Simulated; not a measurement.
# Ga4Cl8H4, r2SCAN: a self-consistent calculation at fixed positions

Program: an electronic-structure code (development build), plane waves with its own PAW datasets. The cell is strained, with displaced atoms. It was generated, and needn't be a real material.

## Input

Lengths are in Å, energies in eV and positions fractional. Keys for the starting density, mixing and convergence are left out.

```yaml
crystal:
  lattice:
    - [6.037241, -0.079454, 0.128137]
    - [3.095046, -5.911659, 0.155047]
    - [0.387094, 0.142878, -10.070509]
  atoms:
    - { symbol: Ga, position: [0.325274, 0.747519, 0.418888] }
    - { symbol: Ga, position: [0.950103, 0.722112, 0.082314] }
    - { symbol: Ga, position: [0.67125, 0.260154, 0.566797] }
    - { symbol: Ga, position: [0.063714, 0.265972, 0.932169] }
    - { symbol: Cl, position: [0.968247, 0.7812, 0.416783] }
    - { symbol: Cl, position: [0.246397, 0.799956, 0.081905] }
    - { symbol: Cl, position: [0.039154, 0.227669, 0.587226] }
    - { symbol: Cl, position: [0.757426, 0.196164, 0.924885] }
    - { symbol: Cl, position: [0.435241, 0.641615, 0.641656] }
    - { symbol: Cl, position: [0.930585, 0.640914, 0.853107] }
    - { symbol: Cl, position: [0.552912, 0.367075, 0.351615] }
    - { symbol: Cl, position: [0.09832, 0.357797, 0.140444] }
    - { symbol: H, position: [0.414634, 0.895571, 0.357417] }
    - { symbol: H, position: [0.690338, 0.899445, 0.13149] }
    - { symbol: H, position: [0.589732, 0.11511, 0.634808] }
    - { symbol: H, position: [0.293828, 0.12568, 0.861473] }
kpoints:
  mp_grid: { grid: [4, 3, 2], shift: [0.5, 0.5, 0.5] }
magnetization:
  spin_polarized: false
scf:
  occupations: { method: gaussian, width: 0.2394 }
  lower_state_search: "off"
hamiltonian:
  pseudopotentials: { kind: paw }
  xc: r2scan
basis:
  ecutwfc: 500
```

## Result

- Free energy: -23906.4970 eV per cell, -1494.1561 eV per atom (its zero depends on the PAW datasets)
- Energy extrapolated to zero smearing: -23906.4970 eV per cell
- Valence electrons: 112
- k-points at the start of the run: 12
- Spin: not polarised

Electrons near each atom are the smooth valence density's integral over a sphere (radii in Å: Ga 1.40, Cl 1.28, H 0.66). The spheres may overlap, only waves up to 11 Å⁻¹ are summed, and the values aren't ionic charges.

| Atom | Electrons |
|---|---|
| Ga 1 | 12.49 |
| Ga 2 | 12.49 |
| Ga 3 | 12.40 |
| Ga 4 | 12.56 |
| Cl 5 | 6.34 |
| Cl 6 | 6.32 |
| Cl 7 | 6.27 |
| Cl 8 | 6.30 |
| Cl 9 | 6.25 |
| Cl 10 | 6.24 |
| Cl 11 | 6.27 |
| Cl 12 | 6.31 |
| H 13 | 0.71 |
| H 14 | 0.69 |
| H 15 | 0.71 |
| H 16 | 0.75 |

Long-wave Fourier components of the smooth valence density, as its integral over the cell times exp(-iG·r), in electrons:

| h k l | d, Å | Re | Im |
|---|---|---|---|
| 0 0 1 | 10.073 | 0.34 | -2.01 |
| 0 1 0 | 5.869 | -10.4 | -0.05 |
| 1 1 0 | 5.428 | 17.2 | 0.91 |
| 1 0 0 | 5.310 | 19.0 | -2.52 |
| 0 1 -1 | 5.137 | -19.0 | -0.78 |
| 0 0 2 | 5.037 | 31.5 | -0.58 |
| 0 1 1 | 5.007 | 18.4 | -0.44 |
| 1 1 1 | 4.783 | -20.6 | -0.62 |
| 1 1 -1 | 4.774 | -38.3 | 0.99 |
| 1 0 1 | 4.755 | 21.0 | -0.87 |
| 1 0 -1 | 4.642 | 39.8 | -1.52 |
| 0 1 -2 | 3.879 | 3.52 | -4.27 |
| 0 1 2 | 3.767 | 1.86 | -1.95 |
| 1 0 2 | 3.708 | 15.7 | -0.67 |

This state isn't known to be the ground state.
